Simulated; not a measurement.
# Si2O4, PBE with spin-orbit coupling: a self-consistent calculation at fixed positions

Program: an electronic-structure code (development build), plane waves with its own PAW datasets. The cell matches entry 9001276 of the Crystallography Open Database, at 1.046 times its volume per atom.

## Input

Lengths are in Å, energies in eV and positions fractional. Keys for the starting density, mixing and convergence are left out.

```yaml
crystal:
  lattice:
    - [4.24263406, 0.0, 0.0]
    - [0.0, 4.24263406, 0.0]
    - [0.0, 0.0, 2.70771014]
  atoms:
    - { symbol: Si, position: [0.0, 0.0, 0.0] }
    - { symbol: Si, position: [0.5, 0.5, 0.5] }
    - { symbol: O, position: [0.3067, 0.3067, 0.0] }
    - { symbol: O, position: [0.1933, 0.8067, 0.5] }
    - { symbol: O, position: [0.6933, 0.6933, 0.0] }
    - { symbol: O, position: [0.8067, 0.1933, 0.5] }
kpoints:
  mp_grid: { grid: [4, 4, 7], shift: [0.0, 0.0, 0.0] }
magnetization:
  noncollinear: true
  spin_orbit: true
scf:
  occupations: { method: fermi_dirac }
hamiltonian:
  pseudopotentials: { kind: paw_fr }
  xc: pbe
basis:
  ecutwfc: 420
```

## Result

- Free energy: -3547.0229 eV per cell, -591.1705 eV per atom (its zero depends on the PAW datasets)
- Energy extrapolated to zero smearing: -3547.0229 eV per cell
- Valence electrons: 32
- k-points at the start of the run: 24
- Spin: spinor wavefunctions, with every site's spin moment under 0.01 μB

Electrons near each atom are the smooth valence density's integral over a sphere (radii in Å: Si 1.40, O 0.95). The spheres may overlap, only waves up to 11 Å⁻¹ are summed, and the values aren't ionic charges.

| Atom | Electrons |
|---|---|
| Si 1 | 6.08 |
| Si 2 | 6.08 |
| O 3 | 5.95 |
| O 4 | 5.95 |
| O 5 | 5.95 |
| O 6 | 5.95 |

Long-wave Fourier components of the smooth valence density, as its integral over the cell times exp(-iG·r), in electrons:

| h k l | d, Å | Re | Im |
|---|---|---|---|
| 1 1 0 | 3.000 | 3.92 | 0.00 |
| 1 -1 0 | 3.000 | 3.92 | 0.00 |
| 0 1 1 | 2.283 | -4.52 | 0.00 |
| 0 1 -1 | 2.283 | -4.52 | 0.00 |
| 1 0 1 | 2.283 | -4.52 | 0.00 |
| 1 0 -1 | 2.283 | -4.52 | 0.00 |
| 0 2 0 | 2.121 | -9.60 | 0.00 |
| 2 0 0 | 2.121 | -9.60 | 0.00 |
| 1 1 1 | 2.010 | -10.9 | 0.00 |
| 1 1 -1 | 2.010 | -10.9 | 0.00 |
| 1 -1 1 | 2.010 | 10.9 | 0.00 |
| 1 -1 -1 | 2.010 | 10.9 | 0.00 |
| 1 2 0 | 1.897 | 7.06 | 0.00 |
| 1 -2 0 | 1.897 | -7.06 | 0.00 |

This state isn't known to be the ground state.
